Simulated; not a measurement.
# Sn4Cu4Gd3, PBE: a self-consistent calculation at fixed positions

Program: an electronic-structure code (development build), plane waves with its own PAW datasets. The cell is strained, with displaced atoms. It was generated, and needn't be a real material.

## Input

Lengths are in Å, energies in eV and positions fractional. Keys for the starting density, mixing and convergence are left out.

```yaml
crystal:
  lattice:
    - [0.022762, -0.000181, 4.501193]
    - [0.056532, -6.879907, 0.000282]
    - [7.375336, 3.380074, -2.213249]
  atoms:
    - { symbol: Sn, position: [0.500938, 0.799525, 0.997505] }
    - { symbol: Sn, position: [0.501924, 0.206328, 0.005504] }
    - { symbol: Cu, position: [0.343871, 0.146766, 0.653709] }
    - { symbol: Cu, position: [0.675201, 0.852189, 0.343041] }
    - { symbol: Cu, position: [0.322164, 0.503207, 0.652412] }
    - { symbol: Cu, position: [0.676604, 0.480935, 0.348253] }
    - { symbol: Gd, position: [0.998545, 0.499959, 0.009248] }
    - { symbol: Gd, position: [0.127091, 0.140499, 0.257104] }
    - { symbol: Gd, position: [0.891983, 0.863175, 0.741811] }
    - { symbol: Sn, position: [0.217391, 0.710998, 0.426519] }
    - { symbol: Sn, position: [0.773777, 0.277614, 0.559933] }
kpoints:
  mp_grid: { grid: [4, 3, 3], shift: [0.0, 0.0, 0.0] }
magnetization:
  spin_polarized: false
scf:
  occupations: { method: fermi_dirac }
  lower_state_search: "off"
hamiltonian:
  pseudopotentials: { kind: paw }
  xc: pbe
basis:
  ecutwfc: 420
```

## Result

- Free energy: -78578.1740 eV per cell, -7143.4704 eV per atom (its zero depends on the PAW datasets)
- Energy extrapolated to zero smearing: -78576.8563 eV per cell
- Valence electrons: 186
- k-points at the start of the run: 19
- Spin: not polarised

Electrons near each atom are the smooth valence density's integral over a sphere (radii in Å: Sn 1.40, Cu 1.40, Gd 1.40). The spheres may overlap, only waves up to 11 Å⁻¹ are summed, and the values aren't ionic charges.

| Atom | Electrons |
|---|---|
| Sn 1 | 12.49 |
| Sn 2 | 12.52 |
| Cu 3 | 18.53 |
| Cu 4 | 18.54 |
| Cu 5 | 18.55 |
| Cu 6 | 18.60 |
| Gd 7 | 15.91 |
| Gd 8 | 15.89 |
| Gd 9 | 15.86 |
| Sn 10 | 12.45 |
| Sn 11 | 12.48 |

Long-wave Fourier components of the smooth valence density, as the integral over the cell of the density times exp(-iG·r), in electrons:

| h k l | d, Å | Re | Im |
|---|---|---|---|
| 0 0 1 | 7.414 | -24.3 | -2.34 |
| 0 1 0 | 6.280 | -7.58 | -2.24 |
| 0 1 -1 | 6.202 | -3.22 | 0.14 |
| 1 0 0 | 4.319 | -15.4 | 0.15 |
| 1 0 -1 | 4.295 | -15.6 | 0.66 |
| 0 1 1 | 4.045 | 11.1 | 2.66 |
| 0 1 -2 | 3.983 | 12.8 | -1.57 |
| 1 -1 0 | 3.767 | 11.4 | -2.54 |
| 1 1 -1 | 3.766 | 14.8 | -3.26 |
| 0 0 2 | 3.707 | -2.58 | -1.07 |
| 0 2 -1 | 3.440 | -2.67 | -1.07 |
| 1 1 0 | 3.382 | -15.9 | 3.72 |
| 1 -1 -1 | 3.359 | -17.7 | 0.01 |
| 1 -1 1 | 3.357 | -11.6 | 1.59 |

This state isn't known to be the ground state. Spin polarisation was switched off, and a magnetic state may lie much lower.
